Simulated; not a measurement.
# TbBi2BrO4, a composed functional: a self-consistent calculation at fixed positions

Program: an electronic-structure code (development build), plane waves with its own PAW datasets. The cell is a known structure type with other elements put in, then strained and with its atoms displaced. It was generated, and needn't be a real material.

## Input

Lengths are in Å, energies in eV and positions fractional. Keys for the starting density, mixing and convergence are left out.

```yaml
crystal:
  lattice:
    - [3.898537, 0.050116, -0.000833]
    - [0.050116, 3.991307, 0.004809]
    - [-0.001923, 0.011097, 9.018852]
  atoms:
    - { symbol: Tb, position: [0.001133, 0.008556, 0.003968] }
    - { symbol: Bi, position: [0.520968, 0.523082, 0.724347] }
    - { symbol: Bi, position: [0.499015, 0.498684, 0.285533] }
    - { symbol: Br, position: [0.017807, 0.028056, 0.489058] }
    - { symbol: O, position: [0.483323, 0.035562, 0.852763] }
    - { symbol: O, position: [0.000356, 0.502471, 0.825509] }
    - { symbol: O, position: [0.499094, 0.012688, 0.149497] }
    - { symbol: O, position: [0.988244, 0.513936, 0.167336] }
kpoints:
  mp_grid: { grid: [5, 5, 2], shift: [0.0, 0.0, 0.0] }
magnetization:
  spin_polarized: false
scf:
  occupations: { method: fermi_dirac }
  lower_state_search: standard
hamiltonian:
  pseudopotentials: { kind: paw }
  xc: { exchange: r2scan, correlation: pbe }
basis:
  ecutwfc: 500
```

## Result

- Free energy: -39841.9352 eV per cell, -4980.2419 eV per atom (its zero depends on the PAW datasets)
- Energy extrapolated to zero smearing: -39841.9352 eV per cell
- Valence electrons: 80
- k-points at the start of the run: 26
- Spin: not polarised

Electrons near each atom are the smooth valence density's integral over a sphere (radii in Å: Tb 1.40, Bi 1.40, Br 1.40, O 0.95). The spheres may overlap, only waves up to 11 Å⁻¹ are summed, and the values aren't ionic charges.

| Atom | Electrons |
|---|---|
| Tb 1 | 16.69 |
| Bi 2 | 12.72 |
| Bi 3 | 12.62 |
| Br 4 | 6.14 |
| O 5 | 5.71 |
| O 6 | 5.76 |
| O 7 | 5.70 |
| O 8 | 5.73 |

Long-wave Fourier components of the smooth valence density, as its integral over the cell times exp(-iG·r), in electrons:

| h k l | d, Å | Re | Im |
|---|---|---|---|
| 0 0 1 | 9.019 | 18.6 | -0.65 |
| 0 0 2 | 4.509 | -9.52 | 0.92 |
| 0 1 0 | 3.990 | -1.75 | -1.18 |
| 1 0 0 | 3.898 | -1.55 | 0.43 |
| 0 1 1 | 3.652 | 13.6 | -1.78 |
| 0 1 -1 | 3.646 | 14.7 | -0.04 |
| 1 0 -1 | 3.578 | 12.2 | 0.45 |
| 1 0 1 | 3.577 | 11.1 | -0.41 |
| 0 0 3 | 3.006 | -0.37 | -2.71 |
| 0 1 2 | 2.992 | 32.4 | -2.95 |
| 0 1 -2 | 2.985 | 29.6 | -1.07 |
| 1 0 -2 | 2.950 | 24.8 | -0.01 |
| 1 0 2 | 2.948 | 27.0 | -2.59 |
| 1 1 0 | 2.824 | 10.3 | -2.32 |

This state isn't known to be the ground state.
